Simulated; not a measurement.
# Nb2Sn4, r2SCAN: a self-consistent calculation at fixed positions

Program: an electronic-structure code (development build), plane waves with its own PAW datasets. The cell is a known structure type with other elements put in, at an estimated volume. It was generated, and needn't be a real material.

## Input

Lengths are in Å, energies in eV and positions fractional. Keys for the starting density, mixing and convergence are left out.

```yaml
crystal:
  lattice:
    - [0.0, 4.353484, 4.353484]
    - [4.353484, 0.0, 4.353484]
    - [4.353484, 4.353484, 0.0]
  atoms:
    - { symbol: Nb, position: [0.125, 0.125, 0.125] }
    - { symbol: Nb, position: [0.875, 0.875, 0.875] }
    - { symbol: Sn, position: [0.5, 0.5, 0.5] }
    - { symbol: Sn, position: [0.0, 0.5, 0.5] }
    - { symbol: Sn, position: [0.5, 0.5, 0.0] }
    - { symbol: Sn, position: [0.5, 0.0, 0.5] }
kpoints:
  mp_grid: { grid: [4, 4, 4], shift: [0.0, 0.0, 0.0] }
magnetization:
  spin_polarized: false
scf:
  occupations: { method: fermi_dirac }
  lower_state_search: "off"
hamiltonian:
  pseudopotentials: { kind: paw }
  xc: r2scan
basis:
  ecutwfc: 500
```

## Result

- Free energy: -33275.0696 eV per cell, -5545.8449 eV per atom (its zero depends on the PAW datasets)
- Energy extrapolated to zero smearing: -33274.9477 eV per cell
- Valence electrons: 82
- k-points at the start of the run: 8
- Spin: not polarised

Electrons near each atom are the smooth valence density's integral over a sphere (radii in Å: Nb 1.40, Sn 1.40). The spheres may overlap, only waves up to 11 Å⁻¹ are summed, and the values aren't ionic charges.

| Atom | Electrons |
|---|---|
| Nb 1 | 10.79 |
| Nb 2 | 10.79 |
| Sn 3 | 12.19 |
| Sn 4 | 12.19 |
| Sn 5 | 12.19 |
| Sn 6 | 12.19 |

Long-wave Fourier components of the smooth valence density, as its integral over the cell times exp(-iG·r), in electrons:

| h k l | d, Å | Re | Im |
|---|---|---|---|
| 0 0 1 | 5.027 | -8.28 | 0.00 |
| 0 1 0 | 5.027 | -8.28 | 0.00 |
| 1 0 0 | 5.027 | -8.28 | 0.00 |
| 1 1 1 | 5.027 | 8.28 | 0.00 |
| 1 2 1 | 3.078 | -13.6 | 0.00 |
| 2 1 1 | 3.078 | -13.6 | 0.00 |
| 0 1 -1 | 3.078 | 13.6 | 0.00 |
| 1 0 -1 | 3.078 | 13.6 | 0.00 |
| 1 1 2 | 3.078 | -13.6 | 0.00 |
| 1 -1 0 | 3.078 | 13.6 | 0.00 |
| 0 1 2 | 2.625 | -22.3 | 0.00 |
| 0 2 1 | 2.625 | -22.3 | 0.00 |
| 1 0 2 | 2.625 | -22.3 | 0.00 |
| 1 1 -1 | 2.625 | 22.3 | 0.00 |

This state isn't known to be the ground state.
